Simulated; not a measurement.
# Nd2S2Rh, revPBE: a self-consistent calculation at fixed positions

Program: an electronic-structure code (development build), plane waves with its own PAW datasets. The cell is a known structure type with other elements put in, at an estimated volume. It was generated, and needn't be a real material.

## Input

Lengths are in Å, energies in eV and positions fractional. Keys for the starting density, mixing and convergence are left out.

```yaml
crystal:
  lattice:
    - [4.398172, 0.0, 0.0]
    - [-2.199086, 3.808932, 0.0]
    - [0.0, 0.0, 7.340844]
  atoms:
    - { symbol: Nd, position: [0.3333, 0.6667, 0.26589] }
    - { symbol: Nd, position: [0.6667, 0.3333, 0.73411] }
    - { symbol: S, position: [0.3333, 0.6667, 0.63633] }
    - { symbol: S, position: [0.6667, 0.3333, 0.36367] }
    - { symbol: Rh, position: [0.0, 0.0, 0.0] }
kpoints:
  mp_grid: { grid: [5, 5, 3], shift: [0.0, 0.0, 0.5] }
magnetization:
  spin_polarized: false
scf:
  occupations: { method: fermi_dirac, width: 0.0225 }
  lower_state_search: "off"
hamiltonian:
  pseudopotentials: { kind: paw }
  xc: revpbe
basis:
  ecutwfc: 420
```

## Result

- Free energy: -22895.4098 eV per cell, -4579.0820 eV per atom (its zero depends on the PAW datasets)
- Energy extrapolated to zero smearing: -22895.3767 eV per cell
- Valence electrons: 57
- k-points at the start of the run: 24
- Spin: not polarised

Electrons near each atom are the smooth valence density's integral over a sphere (radii in Å: Nd 1.40, S 1.32, Rh 1.40). The spheres may overlap, only waves up to 11 Å⁻¹ are summed, and the values aren't ionic charges.

| Atom | Electrons |
|---|---|
| Nd 1 | 11.61 |
| Nd 2 | 11.61 |
| S 3 | 5.52 |
| S 4 | 5.52 |
| Rh 5 | 15.99 |

Long-wave Fourier components of the smooth valence density, as its integral over the cell times exp(-iG·r), in electrons:

| h k l | d, Å | Re | Im |
|---|---|---|---|
| 0 0 1 | 7.341 | 6.40 | 0.00 |
| 0 1 0 | 3.809 | 0.58 | 0.00 |
| 1 0 0 | 3.809 | 0.58 | 0.00 |
| 1 -1 0 | 3.809 | 0.57 | 0.00 |
| 0 0 2 | 3.670 | -4.54 | 0.00 |
| 0 1 1 | 3.381 | 23.3 | 0.00 |
| 0 1 -1 | 3.381 | 5.96 | 0.00 |
| 1 0 1 | 3.381 | 5.96 | 0.00 |
| 1 0 -1 | 3.381 | 23.3 | 0.00 |
| 1 -1 1 | 3.381 | 23.3 | 0.00 |
| 1 -1 -1 | 3.381 | 5.97 | 0.00 |
| 0 1 2 | 2.643 | 16.8 | 0.00 |
| 0 1 -2 | 2.643 | 13.6 | 0.00 |
| 1 0 2 | 2.643 | 13.6 | 0.00 |

This state isn't known to be the ground state.
